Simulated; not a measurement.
# SrTe, PBE: a self-consistent calculation at fixed positions

Program: an electronic-structure code (development build), plane waves with its own PAW datasets. The cell is strained, with displaced atoms. It was generated, and needn't be a real material.

## Input

Lengths are in Å, energies in eV and positions fractional. Keys for the starting density, mixing and convergence are left out.

```yaml
crystal:
  lattice:
    - [-0.081023, 3.242398, 3.332096]
    - [3.14856, 0.066399, 3.184674]
    - [3.20162, 3.148035, 0.01334]
  atoms:
    - { symbol: Sr, position: [0.980735, 0.034023, 0.954435] }
    - { symbol: Te, position: [0.54677, 0.48446, 0.480294] }
kpoints:
  mp_grid: { grid: [5, 5, 5], shift: [0.0, 0.5, 0.0] }
magnetization:
  spin_polarized: false
scf:
  occupations: { method: gaussian, width: 0.1069 }
  lower_state_search: "off"
hamiltonian:
  pseudopotentials: { kind: paw }
  xc: pbe
basis:
  ecutwfc: 420
```

## Result

- Free energy: -10527.2442 eV per cell, -5263.6221 eV per atom (its zero depends on the PAW datasets)
- Energy extrapolated to zero smearing: -10527.2442 eV per cell
- Valence electrons: 26
- k-points at the start of the run: 63
- Spin: not polarised

Electrons near each atom are the smooth valence density's integral over a sphere (radii in Å: Sr 1.40, Te 1.40). The spheres may overlap, only waves up to 11 Å⁻¹ are summed, and the values aren't ionic charges.

| Atom | Electrons |
|---|---|
| Sr 1 | 8.11 |
| Te 2 | 14.32 |

Long-wave Fourier components of the smooth valence density, as its integral over the cell times exp(-iG·r), in electrons:

| h k l | d, Å | Re | Im |
|---|---|---|---|
| 1 0 0 | 3.829 | -5.05 | 4.04 |
| 1 1 1 | 3.704 | -5.49 | 1.92 |
| 0 0 1 | 3.681 | -5.54 | 0.24 |
| 0 1 0 | 3.603 | -5.39 | -2.27 |
| 1 1 0 | 3.247 | 15.0 | -2.45 |
| 0 1 1 | 3.213 | 14.8 | 2.57 |
| 1 0 1 | 3.159 | 14.2 | 0.23 |
| 1 0 -1 | 2.332 | 9.77 | -3.46 |
| 2 1 1 | 2.323 | 9.72 | -1.60 |
| 1 -1 0 | 2.261 | 9.28 | -1.66 |
| 1 1 2 | 2.245 | 9.52 | 1.72 |
| 1 2 1 | 2.238 | 9.85 | 0.11 |
| 0 1 -1 | 2.210 | 9.29 | -1.56 |
| 2 1 0 | 2.003 | -2.86 | 2.87 |

This state isn't known to be the ground state.
